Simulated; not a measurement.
# Gd2Ga2Ti2, PBE +U: a self-consistent calculation at fixed positions

Program: an electronic-structure code (development build), plane waves with its own PAW datasets. The cell is a known structure type with other elements put in, at an estimated volume. It was generated, and needn't be a real material.

## Input

Lengths are in Å, energies in eV and positions fractional. Keys for the starting density, mixing and convergence are left out.

```yaml
crystal:
  lattice:
    - [0.0, 4.10657889, 0.0]
    - [4.10657889, 0.0, 0.0]
    - [2.05328945, 2.05328945, -7.79440693]
  atoms:
    - { symbol: Gd, position: [0.331, 0.331, 0.338] }
    - { symbol: Gd, position: [0.669, 0.669, 0.662] }
    - { symbol: Ga, position: [0.14, 0.14, 0.72] }
    - { symbol: Ga, position: [0.86, 0.86, 0.28] }
    - { symbol: Ti, position: [0.5, 0.0, 0.0] }
    - { symbol: Ti, position: [0.0, 0.5, 0.0] }
kpoints:
  mp_grid: { grid: [5, 5, 3], shift: [0.0, 0.0, 0.5] }
magnetization:
  spin_polarized: true
scf:
  occupations: { method: fermi_dirac }
hamiltonian:
  pseudopotentials: { kind: paw }
  xc: pbe
  hubbard:
    projectors: all-electron-ortho-atomic
    sites:
      - { species: Gd, l: f, u_eff: 3.91 }
      - { species: Ti, l: d, u_eff: 1.6 }
basis:
  ecutwfc: 420
```

## Result

- Free energy: -31228.5937 eV per cell, -5204.7656 eV per atom (its zero depends on the PAW datasets)
- Energy extrapolated to zero smearing: -31228.4881 eV per cell
- Valence electrons: 86
- k-points at the start of the run: 24
- Spin: collinear
- Total spin moment of the cell: about 18.0 μB

Electrons near each atom are the smooth valence density's integral over a sphere (radii in Å: Gd 1.40, Ga 1.40, Ti 1.40). The spheres may overlap, only waves up to 11 Å⁻¹ are summed, and the values aren't ionic charges. The spin moments are the program's own, from other spheres that don't overlap.

| Atom | Electrons | Spin moment, μB |
|---|---|---|
| Gd 1 | 15.73 | 7.15 |
| Gd 2 | 15.73 | 7.15 |
| Ga 3 | 12.19 | -0.03 |
| Ga 4 | 12.19 | -0.03 |
| Ti 5 | 10.72 | 1.21 |
| Ti 6 | 10.72 | 1.21 |

Long-wave Fourier components of the smooth valence density, as its integral over the cell times exp(-iG·r), in electrons:

| h k l | d, Å | Re | Im |
|---|---|---|---|
| 0 0 1 | 7.794 | 0.27 | 0.00 |
| 0 1 1 | 3.971 | 0.86 | 0.00 |
| 1 0 1 | 3.971 | 0.86 | 0.00 |
| 0 1 0 | 3.971 | 0.86 | 0.00 |
| 1 0 0 | 3.971 | 0.86 | 0.00 |
| 0 0 2 | 3.897 | -13.3 | 0.00 |
| 0 1 2 | 3.222 | 5.32 | 0.00 |
| 1 0 2 | 3.222 | 5.32 | 0.00 |
| 0 1 -1 | 3.222 | 5.32 | 0.00 |
| 1 0 -1 | 3.222 | 5.32 | 0.00 |
| 1 1 1 | 2.904 | 23.9 | 0.00 |
| 1 -1 0 | 2.904 | 23.9 | 0.00 |
| 1 1 2 | 2.721 | -26.5 | 0.00 |
| 1 1 0 | 2.721 | -26.5 | 0.00 |

This state isn't known to be the ground state.
